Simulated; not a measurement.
# SrFeO3, HSE06: a self-consistent calculation at fixed positions

Program: an electronic-structure code (development build), plane waves with its own PAW datasets. The cell is a known structure type with other elements put in, at an estimated volume. It was generated, and needn't be a real material.

## Input

Lengths are in Å, energies in eV and positions fractional. Keys for the starting density, mixing and convergence are left out.

```yaml
crystal:
  lattice:
    - [3.96587, 0.0, 0.0]
    - [0.0, 3.96587, 0.0]
    - [0.0, 0.0, 3.96587]
  atoms:
    - { symbol: Sr, position: [0.0, 0.0, 0.0] }
    - { symbol: Fe, position: [0.5, 0.5, 0.5], spin: 4.0 }
    - { symbol: O, position: [0.5, 0.5, 0.0] }
    - { symbol: O, position: [0.0, 0.5, 0.5] }
    - { symbol: O, position: [0.5, 0.0, 0.5] }
kpoints:
  mp_grid: { grid: [3, 3, 3], shift: [0, 0, 0] }
magnetization:
  spin_polarized: true
scf:
  occupations: { method: fermi_dirac }
hamiltonian:
  pseudopotentials: { kind: paw }
  xc: hse06
basis:
  ecutwfc: 420
```

## Result

The hybrid ran on the mesh above. Its free energy and density were then corrected to a 5×5×5 mesh, by adding the change that a PBE run showed between the two meshes.

- Free energy: -9729.8871 eV per cell, -1945.9774 eV per atom (its zero depends on the PAW datasets)
- Valence electrons: 44
- k-points at the start of the run: 4
- Spin: collinear
- Total spin moment of the cell: about 4.2 μB

Electrons near each atom are the smooth valence density's integral over a sphere (radii in Å: Sr 1.40, Fe 1.40, O 0.95). The spheres may overlap, only waves up to 11 Å⁻¹ are summed, and the values aren't ionic charges. The spin moments are the program's own, from other spheres that don't overlap.

| Atom | Electrons | Spin moment, μB |
|---|---|---|
| Sr 1 | 7.99 | 0.00 |
| Fe 2 | 15.92 | 3.68 |
| O 3 | 5.66 | 0.01 |
| O 4 | 5.66 | 0.01 |
| O 5 | 5.66 | 0.01 |

Long-wave Fourier components of the smooth valence density, as its integral over the cell times exp(-iG·r), in electrons:

| h k l | d, Å | Re | Im |
|---|---|---|---|
| 0 0 1 | 3.966 | -11.6 | 0.00 |
| 0 1 0 | 3.966 | -11.6 | 0.00 |
| 1 0 0 | 3.966 | -11.6 | 0.00 |
| 0 1 1 | 2.804 | 10.6 | 0.00 |
| 0 1 -1 | 2.804 | 10.6 | 0.00 |
| 1 0 1 | 2.804 | 10.6 | 0.00 |
| 1 0 -1 | 2.804 | 10.6 | 0.00 |
| 1 1 0 | 2.804 | 10.6 | 0.00 |
| 1 -1 0 | 2.804 | 10.6 | 0.00 |
| 1 1 1 | 2.290 | 4.54 | 0.00 |
| 1 1 -1 | 2.290 | 4.54 | 0.00 |
| 1 -1 1 | 2.290 | 4.54 | 0.00 |
| 1 -1 -1 | 2.290 | 4.54 | 0.00 |
| 0 0 2 | 1.983 | 19.4 | 0.00 |

This state isn't known to be the ground state. A hybrid can settle in a wrong state on a partly filled d or f shell, so these values are doubtful.
